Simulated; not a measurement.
# Y2Mn2O6, r2SCAN +U: a self-consistent calculation at fixed positions

Program: an electronic-structure code (development build), plane waves with its own PAW datasets. The cell is a slab in vacuum. It was generated, and needn't be a real material.

## Input

Lengths are in Å, energies in eV and positions fractional. Keys for the starting density, mixing and convergence are left out.

```yaml
crystal:
  lattice:
    - [11.742698, 0.0, 0.0]
    - [-0.588344, -3.552095, 0.0]
    - [0.0, 0.0, 11.537634]
  atoms:
    - { symbol: "Y", position: [0.014543, 0.893511, 0.023866], spin: 0.0 }
    - { symbol: "Y", position: [0.546742, 0.731944, 0.17177], spin: 0.0 }
    - { symbol: Mn, position: [0.285418, 0.078556, 0.144191], spin: 4.5 }
    - { symbol: Mn, position: [0.795606, 0.354101, 0.184446], spin: 4.5 }
    - { symbol: O, position: [0.325022, 0.569213, 0.228675], spin: 0.0 }
    - { symbol: O, position: [0.779017, 0.84264, 0.094229], spin: 0.0 }
    - { symbol: O, position: [0.135135, 0.994822, 0.183412], spin: 0.0 }
    - { symbol: O, position: [0.64783, 0.272189, 0.225419], spin: 0.0 }
    - { symbol: O, position: [0.427232, 0.142231, 0.099844], spin: 0.0 }
    - { symbol: O, position: [0.953204, 0.435216, 0.145897], spin: 0.0 }
kpoints:
  mp_grid: { grid: [2, 5, 1], shift: [0.0, 0.0, 0.0] }
magnetization:
  spin_polarized: true
scf:
  occupations: { method: fermi_dirac, width: 0.1454 }
hamiltonian:
  pseudopotentials: { kind: paw }
  xc: r2scan
  hubbard:
    projectors: all-electron-ortho-atomic
    sites: [{ species: Mn, l: d, u_eff: 4.35 }]
basis:
  ecutwfc: 500
```

## Result

- Free energy: -18938.1003 eV per cell, -1893.8100 eV per atom (its zero depends on the PAW datasets)
- Energy extrapolated to zero smearing: -18938.0123 eV per cell
- Valence electrons: 88
- k-points at the start of the run: 6
- Spin: collinear
- Total spin moment of the cell: about 6.9 μB

Electrons near each atom are the smooth valence density's integral over a sphere (radii in Å: Y 1.40, Mn 1.40, O 0.95). The spheres may overlap, only waves up to 11 Å⁻¹ are summed, and the values aren't ionic charges. The spin moments are the program's own, from other spheres that don't overlap.

| Atom | Electrons | Spin moment, μB |
|---|---|---|
| Y 1 | 8.76 | -0.01 |
| Y 2 | 8.75 | 0.02 |
| Mn 3 | 15.22 | 3.17 |
| Mn 4 | 14.85 | 3.37 |
| O 5 | 5.52 | -0.41 |
| O 6 | 5.57 | -0.18 |
| O 7 | 5.58 | -0.30 |
| O 8 | 5.82 | -0.01 |
| O 9 | 5.77 | -0.05 |
| O 10 | 5.65 | -0.14 |

Long-wave Fourier components of the smooth valence density, as its integral over the cell times exp(-iG·r), in electrons:

| h k l | d, Å | Re | Im |
|---|---|---|---|
| 1 0 0 | 11.585 | 0.35 | 1.60 |
| 0 0 1 | 11.538 | 47.0 | -64.1 |
| 1 0 1 | 8.175 | 7.52 | 5.36 |
| 1 0 -1 | 8.175 | 3.10 | -6.31 |
| 2 0 0 | 5.792 | -10.4 | 9.72 |
| 0 0 2 | 5.769 | -21.0 | -55.8 |
| 2 0 1 | 5.177 | 6.53 | 21.9 |
| 2 0 -1 | 5.177 | -6.88 | -6.97 |
| 1 0 2 | 5.164 | 10.5 | -1.36 |
| 1 0 -2 | 5.164 | 10.5 | -4.59 |
| 2 0 2 | 4.088 | 25.8 | 10.8 |
| 2 0 -2 | 4.088 | 4.90 | -8.55 |
| 3 0 0 | 3.862 | 6.05 | -1.32 |
| 0 0 3 | 3.846 | -38.8 | -4.40 |

This state isn't known to be the ground state.
